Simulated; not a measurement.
# Na4Cl2Br2, r2SCAN with spin-orbit coupling: a self-consistent calculation at fixed positions

Program: an electronic-structure code (development build), plane waves with its own PAW datasets. The cell is a known structure type with other elements put in, at an estimated volume. It was generated, and needn't be a real material.

## Input

Lengths are in Å, energies in eV and positions fractional. Keys for the starting density, mixing and convergence are left out.

```yaml
crystal:
  lattice:
    - [7.009101, 0.0, 0.0]
    - [0.0, 4.298437, 0.0]
    - [3.9e-05, 0.0, 7.247218]
  atoms:
    - { symbol: Na, position: [0.53302, 0.0, 0.74363] }
    - { symbol: Na, position: [0.99824, 0.5, 0.75634] }
    - { symbol: Na, position: [0.53302, 0.0, 0.25638] }
    - { symbol: Na, position: [0.99824, 0.5, 0.24366] }
    - { symbol: Cl, position: [0.17386, 0.0, 0.5] }
    - { symbol: Cl, position: [0.357, 0.5, 0.0] }
    - { symbol: Br, position: [0.68091, 0.5, 0.5] }
    - { symbol: Br, position: [0.85072, 0.0, 0.0] }
kpoints:
  mp_grid: { grid: [3, 4, 3], shift: [0.0, 0.0, 0.5] }
magnetization:
  noncollinear: true
  spin_orbit: true
scf:
  occupations: { method: gaussian, width: 0.1058 }
hamiltonian:
  pseudopotentials: { kind: paw_fr }
  xc: r2scan
basis:
  ecutwfc: 500
```

## Result

- Free energy: -13714.2832 eV per cell, -1714.2854 eV per atom (its zero depends on the PAW datasets)
- Energy extrapolated to zero smearing: -13714.2832 eV per cell
- Valence electrons: 64
- k-points at the start of the run: 15
- Spin: spinor wavefunctions, with every site's spin moment under 0.01 μB

Electrons near each atom are the smooth valence density's integral over a sphere (radii in Å: Na 1.40, Cl 1.28, Br 1.40). The spheres may overlap, only waves up to 11 Å⁻¹ are summed, and the values aren't ionic charges.

| Atom | Electrons |
|---|---|
| Na 1 | 8.17 |
| Na 2 | 8.18 |
| Na 3 | 8.17 |
| Na 4 | 8.18 |
| Cl 5 | 6.20 |
| Cl 6 | 6.20 |
| Br 7 | 6.15 |
| Br 8 | 6.15 |

Long-wave Fourier components of the smooth valence density, as its integral over the cell times exp(-iG·r), in electrons:

| h k l | d, Å | Re | Im |
|---|---|---|---|
| 1 0 0 | 7.009 | 0.36 | 3.36 |
| 1 0 1 | 5.038 | 0.38 | -0.05 |
| 1 0 -1 | 5.038 | 0.38 | -0.05 |
| 0 1 1 | 3.697 | -2.25 | 0.00 |
| 0 1 -1 | 3.697 | -2.25 | 0.00 |
| 1 1 0 | 3.664 | -19.2 | 1.90 |
| 1 -1 0 | 3.664 | -19.2 | 1.90 |
| 0 0 2 | 3.624 | -11.5 | 0.00 |
| 2 0 0 | 3.505 | 19.9 | -3.95 |
| 1 1 1 | 3.270 | 1.21 | 12.3 |
| 1 -1 1 | 3.270 | 1.21 | 12.3 |
| 1 1 -1 | 3.270 | 1.21 | 12.3 |
| 1 -1 -1 | 3.270 | 1.21 | 12.3 |
| 1 0 2 | 3.219 | -0.37 | -3.86 |

This state isn't known to be the ground state.
